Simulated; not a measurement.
# NiI2, HSE06: a self-consistent calculation at fixed positions

Program: an electronic-structure code (development build), plane waves with its own PAW datasets. The cell is a known structure type with other elements put in, at an estimated volume. It was generated, and needn't be a real material.

## Input

Lengths are in Å, energies in eV and positions fractional. Keys for the starting density, mixing and convergence are left out.

```yaml
crystal:
  lattice:
    - [2.040342, 3.533974, 0.0]
    - [-2.040342, 3.533974, 0.0]
    - [0.0, 0.0, 6.817976]
  atoms:
    - { symbol: Ni, position: [0.0, 0.0, 0.0] }
    - { symbol: I, position: [0.33333, 0.33334, 0.25] }
    - { symbol: I, position: [0.66667, 0.66666, 0.75] }
kpoints:
  mp_grid: { grid: [3, 3, 2], shift: [0, 0, 0] }
magnetization:
  spin_polarized: false
scf:
  occupations: { method: fermi_dirac }
hamiltonian:
  pseudopotentials: { kind: paw }
  xc: hse06
basis:
  ecutwfc: 420
```

## Result

The hybrid ran on the mesh above. Its free energy and density were then corrected to a 5×5×3 mesh, by adding the change that a PBE run showed between the two meshes.

- Free energy: -20872.2630 eV per cell, -6957.4210 eV per atom (its zero depends on the PAW datasets)
- Valence electrons: 52
- k-points at the start of the run: 6
- Spin: not polarised

Electrons near each atom are the smooth valence density's integral over a sphere (radii in Å: Ni 1.38, I 1.40). The spheres may overlap, only waves up to 11 Å⁻¹ are summed, and the values aren't ionic charges.

| Atom | Electrons |
|---|---|
| Ni 1 | 17.03 |
| I 2 | 14.99 |
| I 3 | 14.99 |

Long-wave Fourier components of the smooth valence density, as the integral over the cell of the density times exp(-iG·r), in electrons:

| h k l | d, Å | Re | Im |
|---|---|---|---|
| 0 0 1 | 6.818 | 16.9 | 0.00 |
| 1 0 0 | 3.534 | 3.08 | 0.00 |
| 0 1 0 | 3.534 | 3.08 | 0.00 |
| 1 1 0 | 3.534 | 3.08 | 0.00 |
| 0 0 2 | 3.409 | -7.93 | 0.00 |
| 1 0 1 | 3.138 | -4.29 | 0.00 |
| 1 0 -1 | 3.138 | 32.0 | 0.00 |
| 0 1 1 | 3.138 | -4.29 | 0.00 |
| 0 1 -1 | 3.138 | 32.0 | 0.00 |
| 1 1 1 | 3.138 | 32.0 | 0.00 |
| 1 1 -1 | 3.138 | -4.29 | 0.00 |
| 1 0 2 | 2.454 | 20.4 | 0.00 |
| 1 0 -2 | 2.454 | 20.4 | 0.00 |
| 0 1 2 | 2.454 | 20.4 | 0.00 |

This state isn't known to be the ground state. Spin polarisation was switched off, and a magnetic state may lie much lower.
